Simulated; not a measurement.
# Sb6Nd3Ni6, PBEsol: a self-consistent calculation at fixed positions

Program: an electronic-structure code (development build), plane waves with its own PAW datasets. The cell is a slab in vacuum. It was generated, and needn't be a real material.

## Input

Lengths are in Å, energies in eV and positions fractional. Keys for the starting density, mixing and convergence are left out.

```yaml
crystal:
  lattice:
    - [5.910566, 0.0, 0.0]
    - [0.033925, 6.095919, 0.0]
    - [0.0, 0.0, 23.73812453]
  atoms:
    - { symbol: Sb, position: [0.320457, 0.24633, 0.35807378] }
    - { symbol: Sb, position: [0.595043, 0.748659, 0.47156062] }
    - { symbol: Sb, position: [0.881416, 0.263732, 0.58197279] }
    - { symbol: Sb, position: [0.955815, 0.244895, 0.41508874] }
    - { symbol: Sb, position: [0.23819, 0.753005, 0.5261643] }
    - { symbol: Sb, position: [0.511854, 0.270944, 0.64192622] }
    - { symbol: Nd, position: [0.136742, 0.751641, 0.38463704] }
    - { symbol: Nd, position: [0.417696, 0.249829, 0.50066966] }
    - { symbol: Nd, position: [0.685448, 0.768443, 0.61197415] }
    - { symbol: Ni, position: [0.636351, 0.493323, 0.3870316] }
    - { symbol: Ni, position: [0.920091, 0.014193, 0.50001629] }
    - { symbol: Ni, position: [0.195384, 0.510938, 0.61092141] }
    - { symbol: Ni, position: [0.642829, 0.003865, 0.38549427] }
    - { symbol: Ni, position: [0.915973, 0.499485, 0.49916408] }
    - { symbol: Ni, position: [0.193508, 0.007892, 0.61158564] }
kpoints:
  mp_grid: { grid: [3, 3, 1], shift: [0.0, 0.5, 0.0] }
magnetization:
  spin_polarized: false
scf:
  occupations: { method: fermi_dirac }
  lower_state_search: "off"
hamiltonian:
  pseudopotentials: { kind: paw }
  xc: pbesol
efield:
  axis: 3
  dipole_correction: true
basis:
  ecutwfc: 420
```

## Result

- Free energy: -94982.7850 eV per cell, -6332.1857 eV per atom (its zero depends on the PAW datasets)
- Energy extrapolated to zero smearing: -94981.7139 eV per cell
- Valence electrons: 240
- k-points at the start of the run: 5
- Spin: not polarised

Electrons near each atom are the smooth valence density's integral over a sphere (radii in Å: Sb 1.40, Nd 1.40, Ni 1.38). The spheres may overlap, only waves up to 11 Å⁻¹ are summed, and the values aren't ionic charges.

| Atom | Electrons |
|---|---|
| Sb 1 | 13.36 |
| Sb 2 | 13.49 |
| Sb 3 | 13.47 |
| Sb 4 | 13.48 |
| Sb 5 | 13.51 |
| Sb 6 | 13.31 |
| Nd 7 | 11.48 |
| Nd 8 | 11.52 |
| Nd 9 | 11.48 |
| Ni 10 | 17.57 |
| Ni 11 | 17.80 |
| Ni 12 | 17.62 |
| Ni 13 | 17.58 |
| Ni 14 | 17.83 |
| Ni 15 | 17.53 |

Long-wave Fourier components of the smooth valence density, as its integral over the cell times exp(-iG·r), in electrons:

| h k l | d, Å | Re | Im |
|---|---|---|---|
| 0 0 1 | 23.738 | -198 | -1.13 |
| 0 0 2 | 11.869 | 98.7 | 0.97 |
| 0 0 3 | 7.913 | 3.12 | 0.64 |
| 0 1 0 | 6.096 | -0.58 | -17.1 |
| 0 0 4 | 5.934 | -56.6 | -2.65 |
| 1 0 0 | 5.910 | 5.93 | 2.92 |
| 0 1 1 | 5.904 | -0.33 | 8.06 |
| 0 1 -1 | 5.904 | 1.24 | 11.0 |
| 1 0 1 | 5.735 | 4.36 | 2.28 |
| 1 0 -1 | 5.735 | -28.0 | -14.5 |
| 0 1 2 | 5.423 | 0.97 | 8.98 |
| 0 1 -2 | 5.423 | -1.41 | 5.42 |
| 1 0 2 | 5.291 | -4.38 | -2.23 |
| 1 0 -2 | 5.291 | 52.1 | 27.7 |

This state isn't known to be the ground state.
